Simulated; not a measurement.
# Zn2SrSb2, PBE: a self-consistent calculation at fixed positions

Program: an electronic-structure code (development build), plane waves with its own PAW datasets. The cell is a slab in vacuum. It was generated, and needn't be a real material.

## Input

Lengths are in Å, energies in eV and positions fractional. Keys for the starting density, mixing and convergence are left out.

```yaml
crystal:
  lattice:
    - [7.963307, 0.0, 0.0]
    - [-0.12226, 4.587822, 0.0]
    - [0.0, 0.0, 19.7282464]
  atoms:
    - { symbol: Zn, position: [0.623193, 0.610214, 0.4944874] }
    - { symbol: Zn, position: [0.371268, 0.078865, 0.56445356] }
    - { symbol: Sr, position: [0.994691, 0.062722, 0.43085431] }
    - { symbol: Sb, position: [0.265812, 0.602551, 0.50453822] }
    - { symbol: Sb, position: [0.723992, 0.084029, 0.56914569] }
kpoints:
  mp_grid: { grid: [3, 4, 1], shift: [0.5, 0.0, 0.0] }
magnetization:
  spin_polarized: false
scf:
  occupations: { method: fermi_dirac }
  lower_state_search: "off"
hamiltonian:
  pseudopotentials: { kind: paw }
  xc: pbe
efield:
  axis: 3
  dipole_correction: true
basis:
  ecutwfc: 420
```

## Result

- Free energy: -23150.4090 eV per cell, -4630.0818 eV per atom (its zero depends on the PAW datasets)
- Energy extrapolated to zero smearing: -23150.3586 eV per cell
- Valence electrons: 64
- k-points at the start of the run: 7
- Spin: not polarised

Electrons near each atom are the smooth valence density's integral over a sphere (radii in Å: Zn 1.40, Sr 1.40, Sb 1.40). The spheres may overlap, only waves up to 11 Å⁻¹ are summed, and the values aren't ionic charges.

| Atom | Electrons |
|---|---|
| Zn 1 | 10.98 |
| Zn 2 | 11.02 |
| Sr 3 | 7.94 |
| Sb 4 | 13.11 |
| Sb 5 | 13.00 |

Long-wave Fourier components of the smooth valence density, as its integral over the cell times exp(-iG·r), in electrons:

| h k l | d, Å | Re | Im |
|---|---|---|---|
| 0 0 1 | 19.728 | -59.9 | 6.92 |
| 0 0 2 | 9.864 | 48.7 | -12.3 |
| 1 0 0 | 7.960 | -11.0 | -0.14 |
| 1 0 1 | 7.382 | 9.10 | -6.32 |
| 1 0 -1 | 7.382 | 12.6 | 7.83 |
| 0 0 3 | 6.576 | -33.8 | 15.2 |
| 1 0 2 | 6.195 | -7.67 | 9.99 |
| 1 0 -2 | 6.195 | -13.2 | -14.7 |
| 1 0 3 | 5.070 | 6.97 | -10.4 |
| 1 0 -3 | 5.070 | 12.2 | 18.9 |
| 0 0 4 | 4.932 | 18.8 | -15.0 |
| 0 1 0 | 4.588 | 7.78 | 0.34 |
| 0 1 1 | 4.469 | -2.25 | 3.69 |
| 0 1 -1 | 4.469 | -8.85 | -6.62 |

This state isn't known to be the ground state.
